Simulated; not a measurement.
# Sn8S4, r2SCAN: a self-consistent calculation at fixed positions

Program: an electronic-structure code (development build), plane waves with its own PAW datasets. The cell is a slab in vacuum. It was generated, and needn't be a real material.

## Input

Lengths are in Å, energies in eV and positions fractional. Keys for the starting density, mixing and convergence are left out.

```yaml
crystal:
  lattice:
    - [3.831051, 0.0, 0.0]
    - [-0.263232, 8.49019, 0.0]
    - [0.0, 0.0, 22.80762709]
  atoms:
    - { symbol: Sn, position: [0.027303, 0.965594, 0.45962194] }
    - { symbol: Sn, position: [0.003036, 0.006732, 0.62502795] }
    - { symbol: Sn, position: [0.541063, 0.984929, 0.3858674] }
    - { symbol: Sn, position: [0.447832, 0.970955, 0.54576833] }
    - { symbol: Sn, position: [0.418758, 0.251541, 0.45567919] }
    - { symbol: Sn, position: [0.489304, 0.267736, 0.60936775] }
    - { symbol: Sn, position: [0.958264, 0.738667, 0.37268235] }
    - { symbol: Sn, position: [0.992402, 0.70008, 0.54754662] }
    - { symbol: S, position: [0.421285, 0.603724, 0.4594967] }
    - { symbol: S, position: [0.489871, 0.61395, 0.62731765] }
    - { symbol: S, position: [0.954394, 0.369704, 0.38036714] }
    - { symbol: S, position: [0.088775, 0.382126, 0.53458958] }
kpoints:
  mp_grid: { grid: [5, 2, 1], shift: [0.0, 0.5, 0.0] }
magnetization:
  spin_polarized: false
scf:
  occupations: { method: fermi_dirac, width: 0.0108 }
  lower_state_search: "off"
hamiltonian:
  pseudopotentials: { kind: paw }
  xc: r2scan
efield:
  axis: 3
  dipole_correction: true
basis:
  ecutwfc: 500
```

## Result

- Free energy: -51924.4147 eV per cell, -4327.0346 eV per atom (its zero depends on the PAW datasets)
- Energy extrapolated to zero smearing: -51924.4143 eV per cell
- Valence electrons: 136
- k-points at the start of the run: 5
- Spin: not polarised

Electrons near each atom are the smooth valence density's integral over a sphere (radii in Å: Sn 1.40, S 1.32). The spheres may overlap, only waves up to 11 Å⁻¹ are summed, and the values aren't ionic charges.

| Atom | Electrons |
|---|---|
| Sn 1 | 12.80 |
| Sn 2 | 12.39 |
| Sn 3 | 12.56 |
| Sn 4 | 12.70 |
| Sn 5 | 12.23 |
| Sn 6 | 12.19 |
| Sn 7 | 12.17 |
| Sn 8 | 12.16 |
| S 9 | 5.20 |
| S 10 | 5.14 |
| S 11 | 5.10 |
| S 12 | 5.38 |

Long-wave Fourier components of the smooth valence density, as its integral over the cell times exp(-iG·r), in electrons:

| h k l | d, Å | Re | Im |
|---|---|---|---|
| 0 0 1 | 22.808 | -114 | 0.25 |
| 0 0 2 | 11.404 | 59.5 | -0.70 |
| 0 1 0 | 8.490 | 28.2 | 4.42 |
| 0 1 1 | 7.957 | -16.0 | -3.46 |
| 0 1 -1 | 7.957 | -30.9 | -2.57 |
| 0 0 3 | 7.603 | -3.30 | 1.30 |
| 0 1 2 | 6.810 | 3.19 | 1.70 |
| 0 1 -2 | 6.810 | 20.5 | -1.46 |
| 0 0 4 | 5.702 | -28.9 | -1.71 |
| 0 1 3 | 5.664 | 2.06 | -1.71 |
| 0 1 -3 | 5.664 | -0.68 | 4.86 |
| 0 1 4 | 4.734 | 2.69 | 4.07 |
| 0 1 -4 | 4.734 | -19.3 | -5.08 |
| 0 0 5 | 4.561 | 30.1 | 1.45 |

This state isn't known to be the ground state.
